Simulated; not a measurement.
# MgSc2CoC4, PBE0: a self-consistent calculation at fixed positions

Program: an electronic-structure code (development build), plane waves with its own PAW datasets. The cell is a crystal's, with a point defect. It was generated, and needn't be a real material.

## Input

Lengths are in Å, energies in eV and positions fractional. Keys for the starting density, mixing and convergence are left out.

```yaml
crystal:
  lattice:
    - [-0.003752, 4.361787, 0.001618]
    - [3.36614, -0.002902, -0.018551]
    - [1.71407, 2.177224, -6.013438]
  atoms:
    - { symbol: Mg, position: [0.001544, 0.513221, 0.99768] }
    - { symbol: Sc, position: [0.691474, 0.696268, 0.636857] }
    - { symbol: Sc, position: [0.323135, 0.319163, 0.374212] }
    - { symbol: Co, position: [0.529492, 0.014279, 0.998153] }
    - { symbol: C, position: [0.038649, 0.872534, 0.271713] }
    - { symbol: C, position: [0.717357, 0.878953, 0.247167] }
    - { symbol: C, position: [0.962149, 0.099114, 0.748626] }
    - { symbol: C, position: [0.285133, 0.140046, 0.732857] }
kpoints:
  mp_grid: { grid: [3, 4, 2], shift: [0, 0, 0] }
magnetization:
  spin_polarized: false
scf:
  occupations: { method: fermi_dirac }
hamiltonian:
  pseudopotentials: { kind: paw }
  xc: pbe0
total_charge: -1
basis:
  ecutwfc: 420
```

## Result

The hybrid ran on the mesh above. Its free energy and density were then corrected to a 5×6×3 mesh, by adding the change that a PBE run showed between the two meshes.

- Free energy: -12312.9227 eV per cell, -1539.1153 eV per atom (its zero depends on the PAW datasets)
- Valence electrons: 66
- k-points at the start of the run: 14
- Spin: not polarised

Electrons near each atom are the smooth valence density's integral over a sphere (radii in Å: Mg 1.40, Sc 1.40, Co 1.39, C 1.06). The spheres may overlap, only waves up to 11 Å⁻¹ are summed, and the values aren't ionic charges.

| Atom | Electrons |
|---|---|
| Mg 1 | 9.43 |
| Sc 2 | 10.00 |
| Sc 3 | 10.02 |
| Co 4 | 17.29 |
| C 5 | 4.12 |
| C 6 | 4.16 |
| C 7 | 4.34 |
| C 8 | 4.26 |

Long-wave Fourier components of the smooth valence density, as its integral over the cell times exp(-iG·r), in electrons:

| h k l | d, Å | Re | Im |
|---|---|---|---|
| 0 0 1 | 6.005 | 11.1 | 0.75 |
| 1 0 0 | 4.101 | -7.97 | 2.88 |
| 1 0 1 | 4.099 | -8.46 | 3.51 |
| 0 1 1 | 3.250 | 6.70 | 0.08 |
| 0 1 0 | 3.232 | 8.07 | -0.19 |
| 0 0 2 | 3.002 | 9.53 | 0.59 |
| 1 0 -1 | 2.950 | 2.85 | 2.59 |
| 1 0 2 | 2.948 | 2.70 | 1.48 |
| 1 -1 0 | 2.667 | -2.25 | 0.59 |
| 1 1 1 | 2.663 | -2.94 | 2.20 |
| 0 1 2 | 2.590 | 8.97 | -1.72 |
| 0 1 -1 | 2.562 | 9.31 | -0.77 |
| 1 -1 -1 | 2.446 | -24.7 | 0.46 |
| 1 1 2 | 2.442 | -24.5 | 4.64 |

This state isn't known to be the ground state.
